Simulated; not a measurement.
# Si2Ag2Sr, r2SCAN: a self-consistent calculation at fixed positions

Program: an electronic-structure code (development build), plane waves with its own PAW datasets. The cell matches entry 7209362 of the Crystallography Open Database, at 1.016 times its volume per atom.

## Input

Lengths are in Å, energies in eV and positions fractional. Keys for the starting density, mixing and convergence are left out.

```yaml
crystal:
  lattice:
    - [0.0, 4.403823, 0.0]
    - [4.403823, 0.0, 0.0]
    - [2.201911, 2.201911, -5.2685]
  atoms:
    - { symbol: Si, position: [0.389, 0.389, 0.222] }
    - { symbol: Si, position: [0.611, 0.611, 0.778] }
    - { symbol: Ag, position: [0.75, 0.25, 0.5] }
    - { symbol: Ag, position: [0.25, 0.75, 0.5] }
    - { symbol: Sr, position: [0.0, 0.0, 0.0] }
kpoints:
  mp_grid: { grid: [5, 5, 4], shift: [0.5, 0.5, 0.0] }
magnetization:
  spin_polarized: false
scf:
  occupations: { method: cold, width: 0.0338 }
  lower_state_search: "off"
hamiltonian:
  pseudopotentials: { kind: paw }
  xc: r2scan
basis:
  ecutwfc: 500
```

## Result

- Free energy: -20042.7083 eV per cell, -4008.5417 eV per atom (its zero depends on the PAW datasets)
- Energy extrapolated to zero smearing: -20042.7082 eV per cell
- Valence electrons: 56
- k-points at the start of the run: 33
- Spin: not polarised

Electrons near each atom are the smooth valence density's integral over a sphere (radii in Å: Si 1.40, Ag 1.40, Sr 1.40). The spheres may overlap, only waves up to 11 Å⁻¹ are summed, and the values aren't ionic charges.

| Atom | Electrons |
|---|---|
| Si 1 | 3.37 |
| Si 2 | 3.37 |
| Ag 3 | 18.18 |
| Ag 4 | 18.18 |
| Sr 5 | 8.05 |

Long-wave Fourier components of the smooth valence density, as its integral over the cell times exp(-iG·r), in electrons:

| h k l | d, Å | Re | Im |
|---|---|---|---|
| 0 0 1 | 5.269 | -24.5 | 0.00 |
| 0 1 1 | 4.063 | 3.09 | 0.00 |
| 1 0 1 | 4.063 | 3.09 | 0.00 |
| 0 1 0 | 4.063 | 3.09 | 0.00 |
| 1 0 0 | 4.063 | 3.09 | 0.00 |
| 1 -1 0 | 3.114 | -18.8 | 0.00 |
| 1 1 1 | 3.114 | -18.8 | 0.00 |
| 0 1 2 | 2.746 | 4.85 | 0.00 |
| 0 1 -1 | 2.746 | 4.86 | 0.00 |
| 1 0 2 | 2.746 | 4.85 | 0.00 |
| 1 0 -1 | 2.746 | 4.86 | 0.00 |
| 1 1 0 | 2.681 | 27.3 | 0.00 |
| 1 1 2 | 2.681 | 27.3 | 0.00 |
| 1 -1 1 | 2.681 | 27.3 | 0.00 |

This state isn't known to be the ground state.
